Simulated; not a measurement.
# Gd2O2Br2, HSE06: a self-consistent calculation at fixed positions

Program: an electronic-structure code (development build), plane waves with its own PAW datasets. The cell is a known structure type with other elements put in, at an estimated volume. It was generated, and needn't be a real material.

## Input

Lengths are in Å, energies in eV and positions fractional. Keys for the starting density, mixing and convergence are left out.

```yaml
crystal:
  lattice:
    - [3.875948, 0.0, 0.0]
    - [0.0, 3.875948, 0.0]
    - [0.0, 0.0, 7.916852]
  atoms:
    - { symbol: Gd, position: [0.0, 0.5, 0.145], spin: 7.0 }
    - { symbol: Gd, position: [0.5, 0.0, 0.855], spin: -7.0 }
    - { symbol: O, position: [0.0, 0.0, 0.0], spin: 0.0 }
    - { symbol: O, position: [0.5, 0.5, 0.0], spin: 0.0 }
    - { symbol: Br, position: [0.0, 0.5, 0.66], spin: 0.0 }
    - { symbol: Br, position: [0.5, 0.0, 0.34], spin: 0.0 }
kpoints:
  mp_grid: { grid: [3, 3, 1], shift: [0, 0, 0] }
magnetization:
  spin_polarized: true
scf:
  occupations: { method: fermi_dirac }
hamiltonian:
  pseudopotentials: { kind: paw }
  xc: hse06
basis:
  ecutwfc: 420
```

## Result

The hybrid ran on the mesh above. Its free energy and density were then corrected to a 5×5×3 mesh, by adding the change that a PBE run showed between the two meshes.

- Free energy: -25387.3264 eV per cell, -4231.2211 eV per atom (its zero depends on the PAW datasets)
- Valence electrons: 62
- k-points at the start of the run: 3
- Spin: collinear
- Total spin moment of the cell: about 0.0 μB

Electrons near each atom are the smooth valence density's integral over a sphere (radii in Å: Gd 1.40, O 0.95, Br 1.40). The spheres may overlap, only waves up to 11 Å⁻¹ are summed, and the values aren't ionic charges. The spin moments are the program's own, from other spheres that don't overlap.

| Atom | Electrons | Spin moment, μB |
|---|---|---|
| Gd 1 | 15.77 | 6.86 |
| Gd 2 | 15.77 | -6.86 |
| O 3 | 5.82 | 0.00 |
| O 4 | 5.82 | 0.00 |
| Br 5 | 6.16 | 0.01 |
| Br 6 | 6.16 | -0.01 |

Long-wave Fourier components of the smooth valence density, as its integral over the cell times exp(-iG·r), in electrons:

| h k l | d, Å | Re | Im |
|---|---|---|---|
| 0 0 1 | 7.917 | 24.9 | 0.00 |
| 0 0 2 | 3.958 | 0.66 | 0.00 |
| 0 1 1 | 3.481 | 0.00 | 12.1 |
| 0 1 -1 | 3.481 | 0.00 | -12.1 |
| 1 0 1 | 3.481 | 0.00 | -12.1 |
| 1 0 -1 | 3.481 | 0.00 | 12.1 |
| 0 1 2 | 2.769 | 0.00 | 23.3 |
| 0 1 -2 | 2.769 | 0.00 | -23.3 |
| 1 0 2 | 2.769 | 0.00 | -23.3 |
| 1 0 -2 | 2.769 | 0.00 | 23.3 |
| 1 1 0 | 2.741 | -15.2 | 0.00 |
| 1 -1 0 | 2.741 | -15.2 | 0.00 |
| 0 0 3 | 2.639 | -4.50 | 0.00 |
| 1 1 1 | 2.590 | -0.68 | 0.00 |

This state isn't known to be the ground state.
